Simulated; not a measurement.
# CO2SnH6, r2SCAN: a self-consistent calculation at fixed positions

Program: an electronic-structure code (development build), plane waves with its own PAW datasets. The system is an isolated atom, molecule or cluster in a periodic box.

## Input

Lengths are in Å, energies in eV and positions fractional. Keys for the starting density, mixing and convergence are left out.

```yaml
crystal:
  lattice:
    - [12.376237, 0.0, 0.0]
    - [0.0, 12.872005, 0.0]
    - [0.0, 0.0, 14.064884]
  atoms:
    - { symbol: C, position: [0.564412237, 0.574661502, 0.616458647] }
    - { symbol: O, position: [0.596409333, 0.595664209, 0.519236591] }
    - { symbol: Sn, position: [0.486815072, 0.536177199, 0.422498963] }
    - { symbol: O, position: [0.56596912, 0.426438874, 0.350612102] }
    - { symbol: H, position: [0.560697128, 0.491216667, 0.624507334] }
    - { symbol: H, position: [0.485328513, 0.609172008, 0.62830829] }
    - { symbol: H, position: [0.617737982, 0.608128779, 0.663632818] }
    - { symbol: H, position: [0.446225657, 0.632460878, 0.34888929] }
    - { symbol: H, position: [0.382262018, 0.48573425, 0.485262362] }
    - { symbol: H, position: [0.514268331, 0.367539122, 0.336367182] }
kpoints:
  mp_grid: { grid: [1, 1, 1], shift: [0.0, 0.0, 0.0] }
magnetization:
  spin_polarized: false
scf:
  occupations: { method: fixed }
  lower_state_search: "off"
hamiltonian:
  pseudopotentials: { kind: paw }
  xc: r2scan
basis:
  ecutwfc: 500
```

## Result

- Free energy: -7521.1433 eV per cell, -752.1143 eV per atom (its zero depends on the PAW datasets)
- Valence electrons: 36
- k-points at the start of the run: 1
- Spin: not polarised

Electrons near each atom are the smooth valence density's integral over a sphere (radii in Å: C 1.06, O 0.95, Sn 1.40, H 0.66). The spheres may overlap, only waves up to 11 Å⁻¹ are summed, and the values aren't ionic charges.

| Atom | Electrons |
|---|---|
| C 1 | 4.77 |
| O 2 | 5.79 |
| Sn 3 | 12.56 |
| O 4 | 5.79 |
| H 5 | 0.91 |
| H 6 | 0.90 |
| H 7 | 0.96 |
| H 8 | 0.67 |
| H 9 | 0.67 |
| H 10 | 0.94 |

Long-wave Fourier components of the smooth valence density, as its integral over the cell times exp(-iG·r), in electrons:

| h k l | d, Å | Re | Im |
|---|---|---|---|
| 0 0 1 | 14.065 | -28.2 | -7.30 |
| 0 1 0 | 12.872 | -31.5 | 6.63 |
| 1 0 0 | 12.376 | -32.3 | 6.44 |
| 0 1 1 | 9.496 | 21.7 | 0.36 |
| 0 1 -1 | 9.496 | 28.0 | -13.0 |
| 1 0 1 | 9.291 | 24.4 | 2.37 |
| 1 0 -1 | 9.291 | 26.1 | -11.9 |
| 1 1 0 | 8.921 | 27.0 | -11.0 |
| 1 -1 0 | 8.921 | 29.7 | 0.48 |
| 1 1 1 | 7.534 | -17.4 | 0.60 |
| 1 1 -1 | 7.534 | -24.1 | 18.0 |
| 1 -1 1 | 7.534 | -25.9 | -6.01 |
| 1 -1 -1 | 7.534 | -21.9 | 2.65 |
| 0 0 2 | 7.032 | 11.0 | 9.84 |

This state isn't known to be the ground state.
